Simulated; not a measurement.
# Ge2Zn2P4, a composed functional: a self-consistent calculation at fixed positions

Program: an electronic-structure code (development build), plane waves with its own PAW datasets. The cell is strained, with displaced atoms. It was generated, and needn't be a real material.

## Input

Lengths are in Å, energies in eV and positions fractional. Keys for the starting density, mixing and convergence are left out.

```yaml
crystal:
  lattice:
    - [0.043732, 5.451665, 0.047541]
    - [5.372245, 0.043732, -0.051955]
    - [2.759182, 2.700854, -5.40042]
  atoms:
    - { symbol: Ge, position: [0.499587, 0.530967, 0.972672] }
    - { symbol: Ge, position: [0.21092, 0.797395, 0.463335] }
    - { symbol: Zn, position: [0.010726, 0.994344, 0.954853] }
    - { symbol: Zn, position: [0.691183, 0.219677, 0.542047] }
    - { symbol: P, position: [0.36356, 0.431355, 0.728291] }
    - { symbol: P, position: [0.629767, 0.081034, 0.277824] }
    - { symbol: P, position: [0.91011, 0.787095, 0.754209] }
    - { symbol: P, position: [0.154624, 0.654733, 0.237437] }
kpoints:
  mp_grid: { grid: [2, 3, 2], shift: [0, 0, 0] }
magnetization:
  spin_polarized: false
scf:
  occupations: { method: fermi_dirac }
hamiltonian:
  pseudopotentials: { kind: paw }
  xc:
    exchange: hjs_pbesol
    correlation: pbesol
    exx: { coeff: 0.309, omega: 0.291 }
total_charge: -2
basis:
  ecutwfc: 420
```

## Result

The hybrid ran on the mesh above. Its free energy and density were then corrected to a 4×4×4 mesh, by adding the change that a PBEsol run showed between the two meshes.

- Free energy: -18092.8286 eV per cell, -2261.6036 eV per atom (its zero depends on the PAW datasets)
- Valence electrons: 74
- k-points at the start of the run: 8
- Spin: not polarised

Electrons near each atom are the smooth valence density's integral over a sphere (radii in Å: Ge 1.40, Zn 1.40, P 1.39). The spheres may overlap, only waves up to 11 Å⁻¹ are summed, and the values aren't ionic charges.

| Atom | Electrons |
|---|---|
| Ge 1 | 13.39 |
| Ge 2 | 14.01 |
| Zn 3 | 11.55 |
| Zn 4 | 11.42 |
| P 5 | 4.80 |
| P 6 | 4.69 |
| P 7 | 5.37 |
| P 8 | 5.00 |

Long-wave Fourier components of the smooth valence density, as its integral over the cell times exp(-iG·r), in electrons:

| h k l | d, Å | Re | Im |
|---|---|---|---|
| 0 0 1 | 5.397 | -0.68 | 4.99 |
| 1 0 0 | 4.900 | -2.19 | -3.72 |
| 0 1 1 | 4.846 | -3.10 | -0.66 |
| 1 0 1 | 4.831 | -4.60 | 1.26 |
| 0 1 0 | 4.772 | 2.82 | 6.86 |
| 1 1 1 | 3.857 | 0.38 | -3.59 |
| 1 -1 0 | 3.795 | 0.61 | -6.15 |
| 1 -1 -1 | 3.143 | 33.9 | -3.67 |
| 1 1 2 | 3.140 | 34.9 | 2.15 |
| 1 1 0 | 3.136 | 35.7 | 9.55 |
| 1 -1 1 | 3.067 | 34.0 | 17.6 |
| 1 0 -1 | 3.027 | 3.66 | 0.79 |
| 0 1 2 | 3.016 | -6.01 | 4.34 |
| 1 0 2 | 2.979 | 4.61 | 2.22 |

This state isn't known to be the ground state.
